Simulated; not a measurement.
# Cs2Zr2Cu2Se6, a composed functional: a self-consistent calculation at fixed positions

Program: an electronic-structure code (development build), plane waves with its own PAW datasets. The cell is a slab in vacuum. It was generated, and needn't be a real material.

## Input

Lengths are in Å, energies in eV and positions fractional. Keys for the starting density, mixing and convergence are left out.

```yaml
crystal:
  lattice:
    - [10.123534, 0.0, 0.0]
    - [0.03804, 3.902215, 0.0]
    - [0.0, 0.0, 24.0603173]
  atoms:
    - { symbol: Cs, position: [0.744236, 0.075547, 0.55324901] }
    - { symbol: Cs, position: [0.255361, 0.616045, 0.54770613] }
    - { symbol: Zr, position: [0.00213, 0.010141, 0.39679572] }
    - { symbol: Zr, position: [0.507682, 0.12795, 0.38692397] }
    - { symbol: Cu, position: [0.71419, 0.596679, 0.4162913] }
    - { symbol: Cu, position: [0.214409, 0.569944, 0.37181808] }
    - { symbol: Se, position: [0.941888, 0.597857, 0.46010519] }
    - { symbol: Se, position: [0.427316, 0.029346, 0.6467212] }
    - { symbol: Se, position: [0.034625, 0.110333, 0.64295552] }
    - { symbol: Se, position: [0.53016, 0.578086, 0.46634927] }
    - { symbol: Se, position: [0.744759, 0.071909, 0.3532788] }
    - { symbol: Se, position: [0.260461, 0.072284, 0.42854137] }
kpoints:
  mp_grid: { grid: [2, 5, 1], shift: [0.0, 0.0, 0.0] }
magnetization:
  spin_polarized: false
scf:
  occupations: { method: gaussian, width: 0.0432 }
  lower_state_search: "off"
hamiltonian:
  pseudopotentials: { kind: paw }
  xc:
    exchange: { pbe: { weight: 1.0, kappa: 1.284, mu: 0.1852 } }
    correlation: pbe
efield:
  axis: 3
  dipole_correction: true
basis:
  ecutwfc: 420
```

## Result

- Free energy: -65574.3147 eV per cell, -5464.5262 eV per atom (its zero depends on the PAW datasets)
- Energy extrapolated to zero smearing: -65574.3059 eV per cell
- Valence electrons: 176
- k-points at the start of the run: 6
- Spin: not polarised

Electrons near each atom are the smooth valence density's integral over a sphere (radii in Å: Cs 1.40, Zr 1.40, Cu 1.40, Se 1.40). The spheres may overlap, only waves up to 11 Å⁻¹ are summed, and the values aren't ionic charges.

| Atom | Electrons |
|---|---|
| Cs 1 | 6.71 |
| Cs 2 | 6.72 |
| Zr 3 | 10.07 |
| Zr 4 | 9.97 |
| Cu 5 | 18.79 |
| Cu 6 | 18.40 |
| Se 7 | 15.29 |
| Se 8 | 14.61 |
| Se 9 | 14.59 |
| Se 10 | 15.17 |
| Se 11 | 15.15 |
| Se 12 | 15.15 |

Long-wave Fourier components of the smooth valence density, as its integral over the cell times exp(-iG·r), in electrons:

| h k l | d, Å | Re | Im |
|---|---|---|---|
| 0 0 1 | 24.060 | -139 | -34.1 |
| 0 0 2 | 12.030 | 52.1 | 58.0 |
| 1 0 0 | 10.123 | -1.55 | -1.45 |
| 1 0 1 | 9.331 | 13.5 | -0.01 |
| 1 0 -1 | 9.331 | -9.79 | -1.25 |
| 0 0 3 | 8.020 | 29.7 | -64.4 |
| 1 0 2 | 7.746 | -16.3 | 4.27 |
| 1 0 -2 | 7.746 | 11.1 | 6.88 |
| 1 0 3 | 6.286 | 9.45 | -8.31 |
| 1 0 -3 | 6.286 | -2.18 | -12.0 |
| 0 0 4 | 6.015 | -63.5 | 52.5 |
| 1 0 4 | 5.171 | -0.71 | 9.03 |
| 1 0 -4 | 5.171 | -7.44 | 12.5 |
| 2 0 0 | 5.061 | -7.97 | -6.02 |

This state isn't known to be the ground state.
